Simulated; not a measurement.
# Ru2Br4, a composed functional: a self-consistent calculation at fixed positions

Program: an electronic-structure code (development build), plane waves with its own PAW datasets. The cell is a known structure type with other elements put in, then strained and with its atoms displaced. It was generated, and needn't be a real material.

## Input

Lengths are in Å, energies in eV and positions fractional. Keys for the starting density, mixing and convergence are left out.

```yaml
crystal:
  lattice:
    - [4.356276, 0.009848, 0.014853]
    - [2.159941, -8.129369, 0.09281]
    - [-0.01458, 0.045359, -4.388308]
  atoms:
    - { symbol: Ru, position: [0.076146, 0.815606, 0.693498] }
    - { symbol: Ru, position: [0.89673, 0.209815, 0.278743] }
    - { symbol: Br, position: [0.460224, 0.128046, 0.734509] }
    - { symbol: Br, position: [0.544627, 0.847935, 0.308575] }
    - { symbol: Br, position: [0.765203, 0.532482, 0.747383] }
    - { symbol: Br, position: [0.159178, 0.507697, 0.267244] }
kpoints:
  mp_grid: { grid: [4, 3, 4], shift: [0.0, 0.5, 0.0] }
magnetization:
  spin_polarized: false
scf:
  occupations: { method: fermi_dirac }
  lower_state_search: "off"
hamiltonian:
  pseudopotentials: { kind: paw }
  xc: { exchange: r2scan, correlation: pbe }
basis:
  ecutwfc: 500
```

## Result

- Free energy: -22941.2891 eV per cell, -3823.5482 eV per atom (its zero depends on the PAW datasets)
- Energy extrapolated to zero smearing: -22941.1289 eV per cell
- Valence electrons: 60
- k-points at the start of the run: 26
- Spin: not polarised

Electrons near each atom are the smooth valence density's integral over a sphere (radii in Å: Ru 1.40, Br 1.40). The spheres may overlap, only waves up to 11 Å⁻¹ are summed, and the values aren't ionic charges.

| Atom | Electrons |
|---|---|
| Ru 1 | 14.46 |
| Ru 2 | 14.39 |
| Br 3 | 6.00 |
| Br 4 | 6.06 |
| Br 5 | 6.00 |
| Br 6 | 5.98 |

Long-wave Fourier components of the smooth valence density, as its integral over the cell times exp(-iG·r), in electrons:

| h k l | d, Å | Re | Im |
|---|---|---|---|
| 0 1 0 | 8.133 | 5.16 | 1.37 |
| 0 0 1 | 4.388 | -9.24 | -0.26 |
| 1 0 0 | 4.213 | 14.5 | 2.54 |
| 1 1 0 | 4.203 | 8.07 | -0.75 |
| 0 2 0 | 4.066 | -11.8 | 0.62 |
| 0 1 -1 | 3.896 | 12.7 | -4.83 |
| 0 1 1 | 3.828 | -18.1 | -0.51 |
| 1 -1 0 | 3.404 | -9.23 | -1.21 |
| 1 2 0 | 3.388 | -4.38 | 0.42 |
| 1 1 -1 | 3.053 | 6.82 | -0.59 |
| 1 0 -1 | 3.041 | -9.45 | 1.53 |
| 1 0 1 | 3.037 | 2.77 | -0.48 |
| 1 1 1 | 3.017 | -12.5 | -0.95 |
| 0 2 -1 | 3.014 | 8.92 | -5.10 |

This state isn't known to be the ground state.
